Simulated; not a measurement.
# Tl2K2O2, PBE: a self-consistent calculation at fixed positions

Program: an electronic-structure code (development build), plane waves with its own PAW datasets. The cell matches entry 1528008 of the Crystallography Open Database, at 1.020 times its volume per atom.

## Input

Lengths are in Å, energies in eV and positions fractional. Keys for the starting density, mixing and convergence are left out.

```yaml
crystal:
  lattice:
    - [0.0, 3.644556, 0.0]
    - [6.476862, -1.822278, 0.0]
    - [1.796934, 0.0, -6.066349]
  atoms:
    - { symbol: Tl, position: [0.362, 0.724, 0.851] }
    - { symbol: Tl, position: [0.638, 0.276, 0.149] }
    - { symbol: K, position: [0.128, 0.256, 0.654] }
    - { symbol: K, position: [0.872, 0.744, 0.346] }
    - { symbol: O, position: [0.748, 0.496, 0.76] }
    - { symbol: O, position: [0.252, 0.504, 0.24] }
kpoints:
  mp_grid: { grid: [5, 3, 3], shift: [0.0, 0.5, 0.0] }
magnetization:
  spin_polarized: false
scf:
  occupations: { method: fermi_dirac, width: 0.0176 }
  lower_state_search: "off"
hamiltonian:
  pseudopotentials: { kind: paw }
  xc: pbe
basis:
  ecutwfc: 420
```

## Result

- Free energy: -27099.4294 eV per cell, -4516.5716 eV per atom (its zero depends on the PAW datasets)
- Energy extrapolated to zero smearing: -27099.4294 eV per cell
- Valence electrons: 56
- k-points at the start of the run: 23
- Spin: not polarised

Electrons near each atom are the smooth valence density's integral over a sphere (radii in Å: Tl 1.40, K 1.40, O 0.95). The spheres may overlap, only waves up to 11 Å⁻¹ are summed, and the values aren't ionic charges.

| Atom | Electrons |
|---|---|
| Tl 1 | 11.23 |
| Tl 2 | 11.23 |
| K 3 | 7.89 |
| K 4 | 7.89 |
| O 5 | 5.52 |
| O 6 | 5.52 |

Long-wave Fourier components of the smooth valence density, as its integral over the cell times exp(-iG·r), in electrons:

| h k l | d, Å | Re | Im |
|---|---|---|---|
| 0 1 0 | 6.210 | -15.7 | 0.00 |
| 0 0 1 | 6.066 | 5.07 | 0.00 |
| 0 1 1 | 5.128 | -6.58 | 0.00 |
| 0 1 -1 | 3.830 | 1.57 | 0.00 |
| 1 0 0 | 3.497 | -2.67 | 0.00 |
| 1 -1 0 | 3.497 | -2.67 | 0.00 |
| 0 2 1 | 3.151 | 0.69 | 0.00 |
| 1 0 1 | 3.140 | -3.99 | 0.00 |
| 1 -1 -1 | 3.140 | -3.99 | 0.00 |
| 0 2 0 | 3.105 | -14.7 | 0.00 |
| 0 1 2 | 3.094 | -13.2 | 0.00 |
| 0 0 2 | 3.033 | -17.2 | 0.00 |
| 1 0 -1 | 2.930 | -14.3 | 0.00 |
| 1 -1 1 | 2.930 | -14.3 | 0.00 |

This state isn't known to be the ground state.
